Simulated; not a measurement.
# TiSn2Cl6, r2SCAN: a self-consistent calculation at fixed positions

Program: an electronic-structure code (development build), plane waves with its own PAW datasets. The cell is a known structure type with other elements put in, at an estimated volume. It was generated, and needn't be a real material.

## Input

Lengths are in Å, energies in eV and positions fractional. Keys for the starting density, mixing and convergence are left out.

```yaml
crystal:
  lattice:
    - [0.0, 4.887468, 4.887468]
    - [4.887468, 0.0, 4.887468]
    - [4.887468, 4.887468, 0.0]
  atoms:
    - { symbol: Ti, position: [0.0, 0.0, 0.0] }
    - { symbol: Sn, position: [0.25, 0.25, 0.25] }
    - { symbol: Sn, position: [0.75, 0.75, 0.75] }
    - { symbol: Cl, position: [0.77, 0.23, 0.23] }
    - { symbol: Cl, position: [0.23, 0.77, 0.23] }
    - { symbol: Cl, position: [0.23, 0.77, 0.77] }
    - { symbol: Cl, position: [0.77, 0.23, 0.77] }
    - { symbol: Cl, position: [0.23, 0.23, 0.77] }
    - { symbol: Cl, position: [0.77, 0.77, 0.23] }
kpoints:
  mp_grid: { grid: [3, 3, 3], shift: [0.0, 0.0, 0.0] }
magnetization:
  spin_polarized: false
scf:
  occupations: { method: gaussian, width: 0.1547 }
  lower_state_search: "off"
hamiltonian:
  pseudopotentials: { kind: paw }
  xc: r2scan
basis:
  ecutwfc: 500
```

## Result

- Free energy: -21091.8954 eV per cell, -2343.5439 eV per atom (its zero depends on the PAW datasets)
- Energy extrapolated to zero smearing: -21091.8341 eV per cell
- Valence electrons: 82
- k-points at the start of the run: 4
- Spin: not polarised

Electrons near each atom are the smooth valence density's integral over a sphere (radii in Å: Ti 1.40, Sn 1.40, Cl 1.28). The spheres may overlap, only waves up to 11 Å⁻¹ are summed, and the values aren't ionic charges.

| Atom | Electrons |
|---|---|
| Ti 1 | 11.64 |
| Sn 2 | 11.78 |
| Sn 3 | 11.78 |
| Cl 4 | 6.28 |
| Cl 5 | 6.28 |
| Cl 6 | 6.28 |
| Cl 7 | 6.28 |
| Cl 8 | 6.28 |
| Cl 9 | 6.28 |

Long-wave Fourier components of the smooth valence density, as its integral over the cell times exp(-iG·r), in electrons:

| h k l | d, Å | Re | Im |
|---|---|---|---|
| 0 0 1 | 5.644 | 14.4 | 0.00 |
| 0 1 0 | 5.644 | 14.4 | 0.00 |
| 1 0 0 | 5.644 | 14.4 | 0.00 |
| 1 1 1 | 5.644 | 14.4 | 0.00 |
| 0 1 1 | 4.888 | -0.80 | 0.00 |
| 1 0 1 | 4.888 | -0.80 | 0.00 |
| 1 1 0 | 4.888 | -0.80 | 0.00 |
| 0 1 -1 | 3.456 | 18.0 | 0.00 |
| 1 0 -1 | 3.456 | 18.0 | 0.00 |
| 1 1 2 | 3.456 | 18.0 | 0.00 |
| 1 2 1 | 3.456 | 18.0 | 0.00 |
| 1 -1 0 | 3.456 | 18.0 | 0.00 |
| 2 1 1 | 3.456 | 18.0 | 0.00 |
| 0 1 2 | 2.947 | 6.30 | 0.00 |

This state isn't known to be the ground state.
